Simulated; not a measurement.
# PtO6Ba2Ni, revPBE: a self-consistent calculation at fixed positions

Program: an electronic-structure code (development build), plane waves with its own PAW datasets. The cell is a known structure type with other elements put in, then strained and with its atoms displaced. It was generated, and needn't be a real material.

## Input

Lengths are in Å, energies in eV and positions fractional. Keys for the starting density, mixing and convergence are left out.

```yaml
crystal:
  lattice:
    - [2.952201, 3.009989, 4.174649]
    - [2.942491, -3.003185, 4.19349]
    - [5.9196, 0.01276, 0.01647]
  atoms:
    - { symbol: Pt, position: [0.501079, 0.492245, 0.967721] }
    - { symbol: O, position: [0.171428, 0.7257, 0.339995] }
    - { symbol: O, position: [0.753759, 0.260691, 0.707596] }
    - { symbol: O, position: [0.769716, 0.246643, 0.232492] }
    - { symbol: O, position: [0.202658, 0.749534, 0.777135] }
    - { symbol: Ba, position: [0.714133, 0.766506, 0.305906] }
    - { symbol: Ba, position: [0.225229, 0.284495, 0.737049] }
    - { symbol: Ni, position: [0.994454, 0.009532, 0.479698] }
    - { symbol: O, position: [0.267468, 0.242379, 0.228883] }
    - { symbol: O, position: [0.739645, 0.816805, 0.695828] }
kpoints:
  mp_grid: { grid: [4, 4, 4], shift: [0.0, 0.0, 0.0] }
magnetization:
  spin_polarized: false
scf:
  occupations: { method: tetrahedron }
  lower_state_search: "off"
hamiltonian:
  pseudopotentials: { kind: paw }
  xc: revpbe
basis:
  ecutwfc: 420
```

## Result

- Free energy: -33698.3099 eV per cell, -3369.8310 eV per atom (its zero depends on the PAW datasets)
- Valence electrons: 92
- k-points at the start of the run: 36
- Spin: not polarised

Electrons near each atom are the smooth valence density's integral over a sphere (radii in Å: Pt 1.40, O 0.95, Ba 1.40, Ni 1.38). The spheres may overlap, only waves up to 11 Å⁻¹ are summed, and the values aren't ionic charges.

| Atom | Electrons |
|---|---|
| Pt 1 | 16.80 |
| O 2 | 5.55 |
| O 3 | 5.56 |
| O 4 | 5.52 |
| O 5 | 5.52 |
| Ba 6 | 7.42 |
| Ba 7 | 7.39 |
| Ni 8 | 18.07 |
| O 9 | 5.57 |
| O 10 | 5.54 |

Long-wave Fourier components of the smooth valence density, as its integral over the cell times exp(-iG·r), in electrons:

| h k l | d, Å | Re | Im |
|---|---|---|---|
| 0 1 0 | 4.889 | 2.00 | -2.03 |
| 1 0 0 | 4.871 | 4.94 | 1.46 |
| 0 0 1 | 4.830 | -8.13 | 1.58 |
| 1 1 1 | 4.829 | -1.79 | 1.55 |
| 1 0 1 | 4.226 | -27.1 | -6.96 |
| 0 1 1 | 4.211 | -28.5 | -8.98 |
| 1 1 0 | 4.176 | 27.0 | 5.66 |
| 1 -1 0 | 3.007 | 21.4 | 2.07 |
| 0 1 -1 | 2.975 | -21.1 | -0.26 |
| 1 2 1 | 2.969 | -21.6 | -2.41 |
| 2 1 1 | 2.966 | -20.9 | -6.59 |
| 1 0 -1 | 2.961 | -22.9 | 0.74 |
| 1 1 2 | 2.960 | 20.3 | 8.24 |
| 1 -1 1 | 2.558 | -4.44 | -2.75 |

This state isn't known to be the ground state.
